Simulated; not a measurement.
# RbScO2, PBE: a self-consistent calculation at fixed positions

Program: an electronic-structure code (development build), plane waves with its own PAW datasets. The cell is a known structure type with other elements put in, then strained and with its atoms displaced. It was generated, and needn't be a real material.

## Input

Lengths are in Å, energies in eV and positions fractional. Keys for the starting density, mixing and convergence are left out.

```yaml
crystal:
  lattice:
    - [3.59847, -0.014642, 0.015849]
    - [-1.811916, 3.117561, 0.032953]
    - [0.035602, -1.992636, 6.088058]
  atoms:
    - { symbol: Rb, position: [0.506754, 0.057268, 0.522894] }
    - { symbol: Sc, position: [0.022223, 0.028818, 0.01297] }
    - { symbol: O, position: [0.234275, 0.506814, 0.764297] }
    - { symbol: O, position: [0.720596, 0.458565, 0.181364] }
kpoints:
  mp_grid: { grid: [6, 6, 3], shift: [0.5, 0.5, 0.5] }
magnetization:
  spin_polarized: false
scf:
  occupations: { method: cold, width: 0.0465 }
  lower_state_search: "off"
hamiltonian:
  pseudopotentials: { kind: paw }
  xc: pbe
basis:
  ecutwfc: 420
```

## Result

- Free energy: -6541.8720 eV per cell, -1635.4680 eV per atom (its zero depends on the PAW datasets)
- Energy extrapolated to zero smearing: -6541.8720 eV per cell
- Valence electrons: 32
- k-points at the start of the run: 54
- Spin: not polarised

Electrons near each atom are the smooth valence density's integral over a sphere (radii in Å: Rb 1.40, Sc 1.40, O 0.95). The spheres may overlap, only waves up to 11 Å⁻¹ are summed, and the values aren't ionic charges.

| Atom | Electrons |
|---|---|
| Rb 1 | 7.60 |
| Sc 2 | 9.26 |
| O 3 | 5.55 |
| O 4 | 5.57 |

Long-wave Fourier components of the smooth valence density, as the integral over the cell of the density times exp(-iG·r), in electrons:

| h k l | d, Å | Re | Im |
|---|---|---|---|
| 0 0 1 | 6.114 | 4.89 | 0.86 |
| 1 -1 0 | 3.084 | 1.17 | -1.13 |
| 1 0 0 | 3.070 | 1.51 | -0.76 |
| 0 0 2 | 3.057 | 2.88 | -4.87 |
| 0 1 -1 | 3.052 | 1.03 | 0.35 |
| 0 1 0 | 2.969 | 1.04 | -3.52 |
| 1 -1 1 | 2.954 | 1.44 | -1.33 |
| 1 0 -1 | 2.921 | 1.38 | 0.28 |
| 1 0 1 | 2.595 | 16.1 | 0.59 |
| 1 -1 -1 | 2.589 | 16.0 | 1.11 |
| 0 1 -2 | 2.542 | 15.9 | -2.07 |
| 0 1 1 | 2.403 | -0.55 | -0.79 |
| 1 -1 2 | 2.373 | -0.62 | -1.82 |
| 1 0 -2 | 2.345 | -1.03 | 0.13 |

This state isn't known to be the ground state.
